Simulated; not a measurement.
# Mg4Bi4Ba2, r2SCAN: a self-consistent calculation at fixed positions

Program: an electronic-structure code (development build), plane waves with its own PAW datasets. The cell is a crystal's, with a point defect. It was generated, and needn't be a real material.

## Input

Lengths are in Å, energies in eV and positions fractional. Keys for the starting density, mixing and convergence are left out.

```yaml
crystal:
  lattice:
    - [7.490056, 4.301096, -0.021704]
    - [-2.512161, 4.327901, 0.00483]
    - [2.466508, 4.310976, 8.427592]
  atoms:
    - { symbol: Mg, position: [0.003692, 0.354717, 0.282458] }
    - { symbol: Bi, position: [0.544739, 0.856639, 0.257505] }
    - { symbol: Bi, position: [0.446232, 0.106814, 0.764832] }
    - { symbol: Bi, position: [0.964265, 0.654255, 0.742631] }
    - { symbol: Mg, position: [0.350917, 0.6998, 0.636882] }
    - { symbol: Bi, position: [0.855244, 0.139433, 0.623676] }
    - { symbol: Mg, position: [0.149276, 0.825403, 0.37121] }
    - { symbol: Mg, position: [0.656696, 0.334413, 0.364793] }
    - { symbol: Ba, position: [0.005942, 0.973625, 0.002472] }
    - { symbol: Ba, position: [0.493692, 0.510098, 0.012165] }
kpoints:
  mp_grid: { grid: [3, 4, 2], shift: [0.0, 0.0, 0.5] }
magnetization:
  spin_polarized: false
scf:
  occupations: { method: fermi_dirac, width: 0.0158 }
  lower_state_search: "off"
hamiltonian:
  pseudopotentials: { kind: paw }
  xc: r2scan
basis:
  ecutwfc: 500
```

## Result

- Free energy: -69281.8601 eV per cell, -6928.1860 eV per atom (its zero depends on the PAW datasets)
- Energy extrapolated to zero smearing: -69281.8582 eV per cell
- Valence electrons: 120
- k-points at the start of the run: 12
- Spin: not polarised

Electrons near each atom are the smooth valence density's integral over a sphere (radii in Å: Mg 1.40, Bi 1.40, Ba 1.40). The spheres may overlap, only waves up to 11 Å⁻¹ are summed, and the values aren't ionic charges.

| Atom | Electrons |
|---|---|
| Mg 1 | 8.94 |
| Bi 2 | 12.99 |
| Bi 3 | 12.98 |
| Bi 4 | 13.00 |
| Mg 5 | 8.72 |
| Bi 6 | 12.87 |
| Mg 7 | 8.75 |
| Mg 8 | 8.77 |
| Ba 9 | 7.35 |
| Ba 10 | 7.34 |

Long-wave Fourier components of the smooth valence density, as the integral over the cell of the density times exp(-iG·r), in electrons:

| h k l | d, Å | Re | Im |
|---|---|---|---|
| 0 0 1 | 8.436 | -13.6 | 6.39 |
| 1 0 0 | 7.704 | -0.11 | 4.78 |
| 1 0 1 | 7.673 | -2.11 | 2.31 |
| 0 1 1 | 4.800 | -1.25 | 6.25 |
| 0 1 0 | 4.795 | 8.72 | 5.50 |
| 1 0 -1 | 4.724 | -8.18 | -7.31 |
| 1 0 2 | 4.702 | 6.70 | -3.33 |
| 1 -1 0 | 4.339 | -21.9 | -0.71 |
| 1 1 1 | 4.321 | -31.9 | -0.99 |
| 2 0 1 | 4.319 | -25.3 | -0.47 |
| 0 0 2 | 4.218 | -30.9 | 1.78 |
| 1 -1 -1 | 3.865 | 8.19 | -3.36 |
| 2 0 0 | 3.852 | 32.7 | 7.40 |
| 1 -1 1 | 3.852 | 30.8 | -5.15 |

This state isn't known to be the ground state.
